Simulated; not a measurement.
# Mg4F8, r2SCAN: a self-consistent calculation at fixed positions

Program: an electronic-structure code (development build), plane waves with its own PAW datasets. The cell is a known structure type with other elements put in, at an estimated volume, with no exact symmetry. It was generated, and needn't be a real material.

## Input

Lengths are in Å, energies in eV and positions fractional. Keys for the starting density, mixing and convergence are left out.

```yaml
crystal:
  lattice:
    - [4.78371211, 0.00428366, 1.01e-06]
    - [0.00428366, 4.78707317, 0.00238608]
    - [1.01e-06, 0.00238608, 4.78997494]
  atoms:
    - { symbol: Mg, position: [0.971758, 0.001906, 0.997041] }
    - { symbol: Mg, position: [0.5354, 0.002329, 0.510563] }
    - { symbol: Mg, position: [0.504185, 0.501962, 0.054283] }
    - { symbol: Mg, position: [0.036013, 0.526479, 0.492617] }
    - { symbol: F, position: [0.373114, 0.33956, 0.367991] }
    - { symbol: F, position: [0.140086, 0.645101, 0.837328] }
    - { symbol: F, position: [0.899975, 0.13747, 0.682563] }
    - { symbol: F, position: [0.630638, 0.826678, 0.155099] }
    - { symbol: F, position: [0.657499, 0.653197, 0.685331] }
    - { symbol: F, position: [0.834764, 0.337975, 0.150431] }
    - { symbol: F, position: [0.163838, 0.903402, 0.348229] }
    - { symbol: F, position: [0.373982, 0.144037, 0.821147] }
kpoints:
  mp_grid: { grid: [4, 4, 4], shift: [0.0, 0.0, 0.5] }
magnetization:
  spin_polarized: false
scf:
  occupations: { method: fermi_dirac }
  lower_state_search: "off"
hamiltonian:
  pseudopotentials: { kind: paw }
  xc: r2scan
basis:
  ecutwfc: 500
```

## Result

- Free energy: -14203.0611 eV per cell, -1183.5884 eV per atom (its zero depends on the PAW datasets)
- Energy extrapolated to zero smearing: -14203.0611 eV per cell
- Valence electrons: 96
- k-points at the start of the run: 32
- Spin: not polarised

Electrons near each atom are the smooth valence density's integral over a sphere (radii in Å: Mg 1.40, F 0.96). The spheres may overlap, only waves up to 11 Å⁻¹ are summed, and the values aren't ionic charges.

| Atom | Electrons |
|---|---|
| Mg 1 | 10.74 |
| Mg 2 | 10.40 |
| Mg 3 | 10.85 |
| Mg 4 | 9.88 |
| F 5 | 6.88 |
| F 6 | 6.84 |
| F 7 | 6.89 |
| F 8 | 6.89 |
| F 9 | 6.82 |
| F 10 | 6.86 |
| F 11 | 6.83 |
| F 12 | 6.84 |

Long-wave Fourier components of the smooth valence density, as its integral over the cell times exp(-iG·r), in electrons:

| h k l | d, Å | Re | Im |
|---|---|---|---|
| 0 0 1 | 4.790 | -0.15 | 0.26 |
| 0 1 0 | 4.787 | 2.17 | 0.09 |
| 1 0 0 | 4.784 | -1.24 | 1.39 |
| 0 1 1 | 3.388 | -1.89 | 3.34 |
| 1 1 0 | 3.387 | 0.75 | 1.63 |
| 1 0 -1 | 3.385 | 0.05 | 1.00 |
| 1 0 1 | 3.385 | 0.61 | 9.26 |
| 0 1 -1 | 3.384 | -0.46 | -2.08 |
| 1 -1 0 | 3.381 | 2.71 | 1.25 |
| 1 1 1 | 2.766 | 17.4 | -7.73 |
| 1 1 -1 | 2.764 | 22.1 | 0.30 |
| 1 -1 -1 | 2.763 | 17.5 | 3.16 |
| 1 -1 1 | 2.761 | 15.5 | -0.29 |
| 0 0 2 | 2.395 | 7.03 | -2.88 |

This state isn't known to be the ground state.
